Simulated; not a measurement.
# SeK4F8Br2, r2SCAN: a self-consistent calculation at fixed positions

Program: an electronic-structure code (development build), plane waves with its own PAW datasets. The cell is a stack of two films. It was generated, and needn't be a real material.

## Input

Lengths are in Å, energies in eV and positions fractional. Keys for the starting density, mixing and convergence are left out.

```yaml
crystal:
  lattice:
    - [5.937968, 0.191715, -0.101933]
    - [0.191715, 5.917939, 0.18288]
    - [-0.178375, 0.320027, 10.175345]
  atoms:
    - { symbol: Se, position: [0.981109, 0.450956, 0.249285] }
    - { symbol: K, position: [0.480384, 0.452413, 0.080888] }
    - { symbol: K, position: [0.998418, 0.950855, 0.082091] }
    - { symbol: K, position: [0.953214, 0.963987, 0.438558] }
    - { symbol: K, position: [0.440714, 0.478903, 0.433133] }
    - { symbol: F, position: [0.592589, 0.122433, 0.592333] }
    - { symbol: F, position: [0.099302, 0.310417, 0.594213] }
    - { symbol: F, position: [0.296442, 0.826003, 0.592737] }
    - { symbol: F, position: [0.793147, 0.612523, 0.604118] }
    - { symbol: F, position: [0.789792, 0.620547, 0.908878] }
    - { symbol: F, position: [0.271254, 0.821759, 0.884666] }
    - { symbol: F, position: [0.088975, 0.314486, 0.891839] }
    - { symbol: F, position: [0.592599, 0.12677, 0.890533] }
    - { symbol: Br, position: [0.439857, 0.975187, 0.739242] }
    - { symbol: Br, position: [0.933039, 0.481691, 0.738197] }
kpoints:
  mp_grid: { grid: [3, 3, 2], shift: [0.0, 0.0, 0.0] }
magnetization:
  spin_polarized: false
scf:
  occupations: { method: gaussian, width: 0.0225 }
  lower_state_search: "off"
hamiltonian:
  pseudopotentials: { kind: paw }
  xc: r2scan
basis:
  ecutwfc: 500
```

## Result

- Free energy: -23710.8307 eV per cell, -1580.7220 eV per atom (its zero depends on the PAW datasets)
- Energy extrapolated to zero smearing: -23710.8307 eV per cell
- Valence electrons: 122
- k-points at the start of the run: 10
- Spin: not polarised

Electrons near each atom are the smooth valence density's integral over a sphere (radii in Å: Se 1.40, K 1.40, F 0.96, Br 1.40). The spheres may overlap, only waves up to 11 Å⁻¹ are summed, and the values aren't ionic charges.

| Atom | Electrons |
|---|---|
| Se 1 | 14.96 |
| K 2 | 7.80 |
| K 3 | 7.80 |
| K 4 | 7.81 |
| K 5 | 7.82 |
| F 6 | 6.67 |
| F 7 | 6.63 |
| F 8 | 6.67 |
| F 9 | 6.81 |
| F 10 | 6.61 |
| F 11 | 6.63 |
| F 12 | 6.68 |
| F 13 | 6.62 |
| Br 14 | 6.08 |
| Br 15 | 6.67 |

Long-wave Fourier components of the smooth valence density, as its integral over the cell times exp(-iG·r), in electrons:

| h k l | d, Å | Re | Im |
|---|---|---|---|
| 0 0 1 | 10.155 | -2.57 | 15.1 |
| 1 0 0 | 5.926 | 15.6 | 0.33 |
| 0 1 0 | 5.900 | -14.0 | -4.55 |
| 0 1 1 | 5.249 | -4.65 | 14.3 |
| 1 0 -1 | 5.204 | -0.44 | 14.7 |
| 0 0 2 | 5.078 | 8.90 | -2.18 |
| 1 0 1 | 5.036 | 2.38 | -13.0 |
| 0 1 -1 | 4.965 | 2.73 | -14.1 |
| 1 1 0 | 4.327 | -9.69 | -8.05 |
| 1 -1 0 | 4.049 | -11.6 | -4.94 |
| 1 1 1 | 4.008 | 9.43 | -13.2 |
| 0 1 2 | 3.976 | 11.9 | 4.03 |
| 1 1 -1 | 3.953 | -7.61 | 11.4 |
| 1 0 -2 | 3.930 | -12.5 | -1.74 |

This state isn't known to be the ground state.
